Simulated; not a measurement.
# F12Ge2Na2, r2SCAN: a self-consistent calculation at fixed positions

Program: an electronic-structure code (development build), plane waves with its own PAW datasets. The cell is a known structure type with other elements put in, then strained and with its atoms displaced. It was generated, and needn't be a real material.

## Input

Lengths are in Å, energies in eV and positions fractional. Keys for the starting density, mixing and convergence are left out.

```yaml
crystal:
  lattice:
    - [5.129975, -0.130756, -0.079408]
    - [-0.130756, 5.009987, 0.026854]
    - [-0.133116, 0.045017, 8.649047]
  atoms:
    - { symbol: F, position: [0.268115, 0.330232, 0.140364] }
    - { symbol: F, position: [0.624103, 0.22446, 0.628351] }
    - { symbol: F, position: [0.770779, 0.702359, 0.148458] }
    - { symbol: F, position: [0.333426, 0.747619, 0.62551] }
    - { symbol: F, position: [0.80221, 0.668096, 0.828315] }
    - { symbol: F, position: [0.359439, 0.755792, 0.319775] }
    - { symbol: F, position: [0.237854, 0.318067, 0.841436] }
    - { symbol: F, position: [0.650183, 0.228493, 0.363058] }
    - { symbol: Ge, position: [0.024489, 0.513359, 0.999203] }
    - { symbol: Ge, position: [0.509159, 0.030949, 0.502049] }
    - { symbol: Na, position: [0.98795, 0.012204, 0.252349] }
    - { symbol: Na, position: [0.050579, 0.018458, 0.762763] }
    - { symbol: F, position: [0.802766, 0.205087, 0.997379] }
    - { symbol: F, position: [0.799801, 0.771876, 0.522185] }
    - { symbol: F, position: [0.197472, 0.796892, 0.978615] }
    - { symbol: F, position: [0.229842, 0.214989, 0.509353] }
kpoints:
  mp_grid: { grid: [4, 4, 2], shift: [0.0, 0.5, 0.0] }
magnetization:
  spin_polarized: false
scf:
  occupations: { method: fermi_dirac }
  lower_state_search: "off"
hamiltonian:
  pseudopotentials: { kind: paw }
  xc: r2scan
basis:
  ecutwfc: 500
```

## Result

- Free energy: -21297.6882 eV per cell, -1331.1055 eV per atom (its zero depends on the PAW datasets)
- Energy extrapolated to zero smearing: -21297.4274 eV per cell
- Valence electrons: 130
- k-points at the start of the run: 16
- Spin: not polarised

Electrons near each atom are the smooth valence density's integral over a sphere (radii in Å: F 0.96, Ge 1.40, Na 1.40). The spheres may overlap, only waves up to 11 Å⁻¹ are summed, and the values aren't ionic charges.

| Atom | Electrons |
|---|---|
| F 1 | 6.61 |
| F 2 | 6.93 |
| F 3 | 6.60 |
| F 4 | 6.59 |
| F 5 | 6.61 |
| F 6 | 6.52 |
| F 7 | 6.65 |
| F 8 | 6.79 |
| Ge 9 | 14.06 |
| Ge 10 | 15.69 |
| Na 11 | 8.39 |
| Na 12 | 8.75 |
| F 13 | 6.66 |
| F 14 | 6.58 |
| F 15 | 6.83 |
| F 16 | 6.75 |

Long-wave Fourier components of the smooth valence density, as its integral over the cell times exp(-iG·r), in electrons:

| h k l | d, Å | Re | Im |
|---|---|---|---|
| 0 0 1 | 8.646 | -0.98 | 2.02 |
| 1 0 0 | 5.123 | 8.86 | -4.32 |
| 0 1 0 | 5.005 | 12.3 | -2.39 |
| 1 0 -1 | 4.468 | 31.0 | -6.72 |
| 1 0 1 | 4.350 | 37.7 | -0.28 |
| 0 1 1 | 4.349 | -26.3 | 2.96 |
| 0 0 2 | 4.323 | 17.3 | -2.05 |
| 0 1 -1 | 4.314 | -27.6 | 4.50 |
| 1 -1 0 | 3.675 | -4.03 | -4.21 |
| 1 1 0 | 3.492 | -9.80 | 7.89 |
| 1 -1 -1 | 3.418 | -2.93 | 2.92 |
| 1 0 -2 | 3.355 | -6.63 | -3.13 |
| 1 -1 1 | 3.348 | 8.45 | 4.06 |
| 0 1 2 | 3.287 | -3.44 | -3.02 |

This state isn't known to be the ground state.
